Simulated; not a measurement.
# P2Ag2K4, B3LYP: a self-consistent calculation at fixed positions

Program: an electronic-structure code (development build), plane waves with its own PAW datasets. The cell is strained, with displaced atoms. It was generated, and needn't be a real material.

## Input

Lengths are in Å, energies in eV and positions fractional. Keys for the starting density, mixing and convergence are left out.

```yaml
crystal:
  lattice:
    - [4.923423, 3.860111, -0.001475]
    - [4.921547, -3.857718, -0.002282]
    - [0.002284, -0.000626, -5.982171]
  atoms:
    - { symbol: P, position: [0.251888, 0.774255, 0.705259] }
    - { symbol: P, position: [0.81103, 0.223917, 0.240407] }
    - { symbol: Ag, position: [0.506883, 0.494323, 0.98548] }
    - { symbol: Ag, position: [0.505102, 0.506919, 0.534954] }
    - { symbol: K, position: [0.676835, 0.969616, 0.747149] }
    - { symbol: K, position: [0.371818, 0.01052, 0.192903] }
    - { symbol: K, position: [0.936605, 0.715828, 0.257174] }
    - { symbol: K, position: [0.999149, 0.335416, 0.747904] }
kpoints:
  mp_grid: { grid: [2, 2, 2], shift: [0, 0, 0] }
magnetization:
  spin_polarized: false
scf:
  occupations: { method: fermi_dirac }
hamiltonian:
  pseudopotentials: { kind: paw }
  xc: b3lyp
basis:
  ecutwfc: 420
```

## Result

The hybrid ran on the mesh above. Its free energy and density were then corrected to a 3×3×3 mesh, by adding the change that a BLYP run showed between the two meshes.

- Free energy: -22905.8528 eV per cell, -2863.2316 eV per atom (its zero depends on the PAW datasets)
- Valence electrons: 84
- k-points at the start of the run: 8
- Spin: not polarised

Electrons near each atom are the smooth valence density's integral over a sphere (radii in Å: P 1.39, Ag 1.40, K 1.40). The spheres may overlap, only waves up to 11 Å⁻¹ are summed, and the values aren't ionic charges.

| Atom | Electrons |
|---|---|
| P 1 | 4.53 |
| P 2 | 4.31 |
| Ag 3 | 18.07 |
| Ag 4 | 18.21 |
| K 5 | 7.86 |
| K 6 | 7.85 |
| K 7 | 7.86 |
| K 8 | 7.86 |

Long-wave Fourier components of the smooth valence density, as the integral over the cell of the density times exp(-iG·r), in electrons:

| h k l | d, Å | Re | Im |
|---|---|---|---|
| 1 0 0 | 6.075 | -26.7 | 5.26 |
| 0 1 0 | 6.072 | -23.4 | 1.87 |
| 0 0 1 | 5.982 | 1.48 | 5.52 |
| 1 1 0 | 4.923 | 22.9 | -2.24 |
| 1 0 1 | 4.263 | -3.76 | -4.76 |
| 0 1 1 | 4.263 | 5.64 | -9.09 |
| 1 0 -1 | 4.262 | -0.42 | 3.59 |
| 0 1 -1 | 4.260 | -1.97 | 3.76 |
| 1 -1 0 | 3.859 | 16.3 | 0.56 |
| 1 1 1 | 3.803 | 0.12 | 4.75 |
| 1 1 -1 | 3.800 | -3.14 | -5.98 |
| 1 -1 -1 | 3.243 | 16.9 | -4.37 |
| 1 -1 1 | 3.243 | -17.9 | -0.47 |
| 2 0 0 | 3.038 | 27.7 | 4.11 |

This state isn't known to be the ground state.
